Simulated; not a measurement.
# Lu2ZrTeO6, a composed functional: a self-consistent calculation at fixed positions

Program: an electronic-structure code (development build), plane waves with its own PAW datasets. The cell is a known structure type with other elements put in, then strained and with its atoms displaced. It was generated, and needn't be a real material.

## Input

Lengths are in Å, energies in eV and positions fractional. Keys for the starting density, mixing and convergence are left out.

```yaml
crystal:
  lattice:
    - [2.759952, 4.768065, -0.022867]
    - [-2.70969, 4.739046, -0.053008]
    - [-2.699544, 1.53091, 4.759751]
  atoms:
    - { symbol: Lu, position: [0.298518, 0.404991, 0.880868] }
    - { symbol: Lu, position: [0.74718, 0.518016, 0.262352] }
    - { symbol: Zr, position: [0.992803, 0.998405, 0.017948] }
    - { symbol: Te, position: [0.523201, 0.95866, 0.553372] }
    - { symbol: O, position: [0.118785, 0.169305, 0.176562] }
    - { symbol: O, position: [0.676246, 0.949593, 0.187075] }
    - { symbol: O, position: [0.405489, 0.427651, 0.279092] }
    - { symbol: O, position: [0.212186, 0.173701, 0.684157] }
    - { symbol: O, position: [0.606849, 0.472831, 0.710559] }
    - { symbol: O, position: [0.883215, 0.919291, 0.729001] }
kpoints:
  mp_grid: { grid: [4, 5, 4], shift: [0.0, 0.0, 0.0] }
magnetization:
  spin_polarized: false
scf:
  occupations: { method: fermi_dirac }
  lower_state_search: "off"
hamiltonian:
  pseudopotentials: { kind: paw }
  xc: { exchange: { rpw86: 0.88, slater: 0.12 }, correlation: lyp }
basis:
  ecutwfc: 420
```

## Result

- Free energy: -44114.3180 eV per cell, -4411.4318 eV per atom (its zero depends on the PAW datasets)
- Energy extrapolated to zero smearing: -44114.2518 eV per cell
- Valence electrons: 114
- k-points at the start of the run: 42
- Spin: not polarised

Electrons near each atom are the smooth valence density's integral over a sphere (radii in Å: Lu 1.40, Zr 1.40, Te 1.40, O 0.95). The spheres may overlap, only waves up to 11 Å⁻¹ are summed, and the values aren't ionic charges.

| Atom | Electrons |
|---|---|
| Lu 1 | 23.37 |
| Lu 2 | 23.20 |
| Zr 3 | 10.71 |
| Te 4 | 14.58 |
| O 5 | 5.87 |
| O 6 | 5.92 |
| O 7 | 5.81 |
| O 8 | 5.82 |
| O 9 | 5.82 |
| O 10 | 5.81 |

Long-wave Fourier components of the smooth valence density, as its integral over the cell times exp(-iG·r), in electrons:

| h k l | d, Å | Re | Im |
|---|---|---|---|
| 0 0 1 | 4.787 | 10.0 | -3.05 |
| 1 1 0 | 4.534 | -11.5 | 0.46 |
| 1 0 0 | 4.523 | -12.1 | 3.03 |
| 0 1 1 | 4.459 | -3.05 | 0.47 |
| 0 1 0 | 3.976 | -12.7 | -13.9 |
| 1 0 -1 | 3.966 | -12.7 | -10.7 |
| 1 1 1 | 3.934 | -15.9 | 14.5 |
| 1 1 -1 | 2.887 | 32.6 | 15.6 |
| 1 0 1 | 2.869 | 35.6 | -16.0 |
| 0 1 2 | 2.833 | 32.0 | -25.7 |
| 2 1 0 | 2.755 | 35.2 | -1.55 |
| 1 -1 -1 | 2.735 | 35.1 | 1.89 |
| 1 2 1 | 2.729 | 34.9 | -4.57 |
| 0 1 -1 | 2.473 | -12.8 | -15.6 |

This state isn't known to be the ground state.
